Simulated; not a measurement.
# B3NaBa4N5, PBE: a self-consistent calculation at fixed positions

Program: an electronic-structure code (development build), plane waves with its own PAW datasets. The cell is a crystal's, with a point defect. It was generated, and needn't be a real material.

## Input

Lengths are in Å, energies in eV and positions fractional. Keys for the starting density, mixing and convergence are left out.

```yaml
crystal:
  lattice:
    - [-3.934419, 4.00758, 4.049261]
    - [3.795445, -3.974424, 3.877131]
    - [3.814092, 3.854097, -4.016105]
  atoms:
    - { symbol: B, position: [0.990193, 0.485954, 0.488616] }
    - { symbol: B, position: [0.493131, 0.98807, 0.493114] }
    - { symbol: B, position: [0.508438, 0.494733, 0.003895] }
    - { symbol: Na, position: [0.015911, 0.013947, 0.997229] }
    - { symbol: Ba, position: [0.507287, 0.512216, 0.511935] }
    - { symbol: Ba, position: [0.507665, 0.995149, 0.991251] }
    - { symbol: Ba, position: [0.997415, 0.015443, 0.480516] }
    - { symbol: Ba, position: [0.014367, 0.506832, 0.011158] }
    - { symbol: "N", position: [0.999303, 0.341225, 0.326721] }
    - { symbol: "N", position: [0.009979, 0.674347, 0.669558] }
    - { symbol: "N", position: [0.653285, 0.974691, 0.637358] }
    - { symbol: "N", position: [0.33008, 0.331577, 0.000539] }
    - { symbol: "N", position: [0.690482, 0.69219, 0.023352] }
kpoints:
  mp_grid: { grid: [3, 4, 4], shift: [0.0, 0.0, 0.0] }
magnetization:
  spin_polarized: false
scf:
  occupations: { method: fermi_dirac }
  lower_state_search: "off"
hamiltonian:
  pseudopotentials: { kind: paw }
  xc: pbe
basis:
  ecutwfc: 420
```

## Result

- Free energy: -27681.1214 eV per cell, -2129.3170 eV per atom (its zero depends on the PAW datasets)
- Energy extrapolated to zero smearing: -27681.0504 eV per cell
- Valence electrons: 83
- k-points at the start of the run: 26
- Spin: not polarised

Electrons near each atom are the smooth valence density's integral over a sphere (radii in Å: B 1.15, Na 1.40, Ba 1.40, N 1.02). The spheres may overlap, only waves up to 11 Å⁻¹ are summed, and the values aren't ionic charges.

| Atom | Electrons |
|---|---|
| B 1 | 5.01 |
| B 2 | 3.70 |
| B 3 | 4.11 |
| Na 4 | 8.37 |
| Ba 5 | 7.44 |
| Ba 6 | 7.43 |
| Ba 7 | 7.46 |
| Ba 8 | 7.42 |
| N 9 | 5.28 |
| N 10 | 5.06 |
| N 11 | 5.14 |
| N 12 | 5.06 |
| N 13 | 5.00 |

Long-wave Fourier components of the smooth valence density, as its integral over the cell times exp(-iG·r), in electrons:

| h k l | d, Å | Re | Im |
|---|---|---|---|
| 1 0 0 | 5.601 | 8.31 | 3.24 |
| 1 0 -1 | 5.586 | 1.17 | 0.34 |
| 0 1 -1 | 5.558 | 8.09 | -4.33 |
| 1 -1 0 | 5.551 | 7.91 | 5.79 |
| 0 1 0 | 5.391 | 1.79 | 0.86 |
| 0 0 1 | 5.382 | 7.38 | 2.12 |
| 1 1 -1 | 3.961 | -0.26 | 0.62 |
| 1 -1 1 | 3.929 | 7.70 | -4.20 |
| 1 -1 -1 | 3.802 | 0.79 | -0.93 |
| 2 0 -1 | 3.273 | -5.33 | 1.41 |
| 2 -1 0 | 3.257 | -3.92 | -2.83 |
| 1 1 -2 | 3.221 | -4.87 | -4.74 |
| 2 -1 -1 | 3.217 | -3.34 | 2.39 |
| 1 -2 1 | 3.201 | -4.19 | -3.67 |

This state isn't known to be the ground state.
